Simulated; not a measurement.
# SrSb2O6, PBE: a self-consistent calculation at fixed positions

Program: an electronic-structure code (development build), plane waves with its own PAW datasets. The cell is strained, with displaced atoms. It was generated, and needn't be a real material.

## Input

Lengths are in Å, energies in eV and positions fractional. Keys for the starting density, mixing and convergence are left out.

```yaml
crystal:
  lattice:
    - [2.47105, 4.635043, 0.044478]
    - [-2.669938, 4.749871, -0.067283]
    - [0.113743, -0.0134, 5.397698]
  atoms:
    - { symbol: Sr, position: [0.990389, 0.990376, 0.991002] }
    - { symbol: Sb, position: [0.340205, 0.336758, 0.482075] }
    - { symbol: Sb, position: [0.674747, 0.660133, 0.48427] }
    - { symbol: O, position: [0.376803, 0.614894, 0.309666] }
    - { symbol: O, position: [0.014538, 0.371498, 0.294887] }
    - { symbol: O, position: [0.622064, 0.989108, 0.304096] }
    - { symbol: O, position: [0.003535, 0.615614, 0.701065] }
    - { symbol: O, position: [0.613815, 0.391722, 0.709772] }
    - { symbol: O, position: [0.366933, 0.000611, 0.689374] }
kpoints:
  mp_grid: { grid: [4, 4, 4], shift: [0.0, 0.5, 0.0] }
magnetization:
  spin_polarized: false
scf:
  occupations: { method: fermi_dirac }
  lower_state_search: "off"
hamiltonian:
  pseudopotentials: { kind: paw }
  xc: pbe
basis:
  ecutwfc: 420
```

## Result

- Free energy: -19918.6542 eV per cell, -2213.1838 eV per atom (its zero depends on the PAW datasets)
- Energy extrapolated to zero smearing: -19918.6542 eV per cell
- Valence electrons: 76
- k-points at the start of the run: 32
- Spin: not polarised

Electrons near each atom are the smooth valence density's integral over a sphere (radii in Å: Sr 1.40, Sb 1.40, O 0.95). The spheres may overlap, only waves up to 11 Å⁻¹ are summed, and the values aren't ionic charges.

| Atom | Electrons |
|---|---|
| Sr 1 | 7.99 |
| Sb 2 | 14.28 |
| Sb 3 | 14.16 |
| O 4 | 5.84 |
| O 5 | 5.86 |
| O 6 | 5.86 |
| O 7 | 5.79 |
| O 8 | 5.71 |
| O 9 | 5.74 |

Long-wave Fourier components of the smooth valence density, as its integral over the cell times exp(-iG·r), in electrons:

| h k l | d, Å | Re | Im |
|---|---|---|---|
| 0 0 1 | 5.394 | -27.2 | -1.88 |
| 1 1 0 | 4.689 | -9.06 | 0.91 |
| 0 1 0 | 4.588 | -10.3 | 0.50 |
| 1 0 0 | 4.423 | -9.01 | -0.21 |
| 0 1 -1 | 3.566 | 17.0 | -0.93 |
| 1 1 -1 | 3.545 | 15.7 | -1.61 |
| 1 1 1 | 3.533 | 16.9 | 2.54 |
| 1 0 1 | 3.481 | 16.6 | 1.94 |
| 0 1 1 | 3.428 | 15.9 | 0.69 |
| 1 0 -1 | 3.363 | 16.4 | -0.52 |
| 1 2 0 | 2.723 | 7.70 | -0.19 |
| 0 0 2 | 2.697 | -0.18 | 4.20 |
| 2 1 0 | 2.620 | 7.32 | -0.41 |
| 1 -1 0 | 2.567 | 9.07 | -0.23 |

This state isn't known to be the ground state.
